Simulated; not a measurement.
# HgSnRe2S4, r2SCAN with spin-orbit coupling: a self-consistent calculation at fixed positions

Program: an electronic-structure code (development build), plane waves with its own PAW datasets. The cell is a known structure type with other elements put in, at an estimated volume. It was generated, and needn't be a real material.

## Input

Lengths are in Å, energies in eV and positions fractional. Keys for the starting density, mixing and convergence are left out.

```yaml
crystal:
  lattice:
    - [0.0, 5.67747, 0.0]
    - [5.67747, 0.0, 0.0]
    - [2.838735, 2.838735, -5.525048]
  atoms:
    - { symbol: Hg, position: [0.0, 0.0, 0.0] }
    - { symbol: Sn, position: [0.5, 0.5, 0.0] }
    - { symbol: Re, position: [0.25, 0.75, 0.5], spin: 2, spin_axis: [0.41565, 0.41565, -0.80899] }
    - { symbol: Re, position: [0.75, 0.25, 0.5], spin: 2, spin_axis: [0.41565, 0.41565, -0.80899] }
    - { symbol: S, position: [0.60342, 0.60342, 0.27356] }
    - { symbol: S, position: [0.39658, 0.87698, 0.72644] }
    - { symbol: S, position: [0.12302, 0.12302, 0.27356] }
    - { symbol: S, position: [0.87698, 0.39658, 0.72644] }
kpoints:
  mp_grid: { grid: [4, 4, 3], shift: [0.5, 0.5, 0.0] }
magnetization:
  noncollinear: true
  spin_orbit: true
scf:
  occupations: { method: fermi_dirac }
hamiltonian:
  pseudopotentials: { kind: paw_fr }
  xc: r2scan
basis:
  ecutwfc: 500
```

## Result

- Free energy: -45163.0783 eV per cell, -5645.3848 eV per atom (its zero depends on the PAW datasets)
- Energy extrapolated to zero smearing: -45162.9936 eV per cell
- Valence electrons: 88
- k-points at the start of the run: 26
- Spin: spinor wavefunctions, with every site's spin moment under 0.01 μB

Electrons near each atom are the smooth valence density's integral over a sphere (radii in Å: Hg 1.40, Sn 1.40, Re 1.40, S 1.32). The spheres may overlap, only waves up to 11 Å⁻¹ are summed, and the values aren't ionic charges.

| Atom | Electrons |
|---|---|
| Hg 1 | 18.65 |
| Sn 2 | 12.40 |
| Re 3 | 13.67 |
| Re 4 | 13.67 |
| S 5 | 5.58 |
| S 6 | 5.58 |
| S 7 | 5.58 |
| S 8 | 5.58 |

Long-wave Fourier components of the smooth valence density, as its integral over the cell times exp(-iG·r), in electrons:

| h k l | d, Å | Re | Im |
|---|---|---|---|
| 0 0 1 | 5.525 | 1.14 | 0.00 |
| 0 1 0 | 5.050 | 4.85 | 0.00 |
| 1 0 0 | 5.050 | 4.85 | 0.00 |
| 0 1 1 | 5.050 | 4.85 | 0.00 |
| 1 0 1 | 5.050 | 4.85 | 0.00 |
| 1 1 1 | 4.015 | 4.07 | 0.00 |
| 1 -1 0 | 4.015 | 4.07 | 0.00 |
| 1 1 0 | 3.248 | 39.7 | -11.6 |
| 1 -1 1 | 3.248 | 39.7 | -11.6 |
| 1 -1 -1 | 3.248 | 39.7 | 11.6 |
| 1 1 2 | 3.248 | 39.7 | 11.6 |
| 0 1 2 | 3.090 | 5.10 | 0.00 |
| 0 1 -1 | 3.090 | 5.10 | 0.00 |
| 1 0 2 | 3.090 | 5.10 | 0.00 |

This state isn't known to be the ground state.
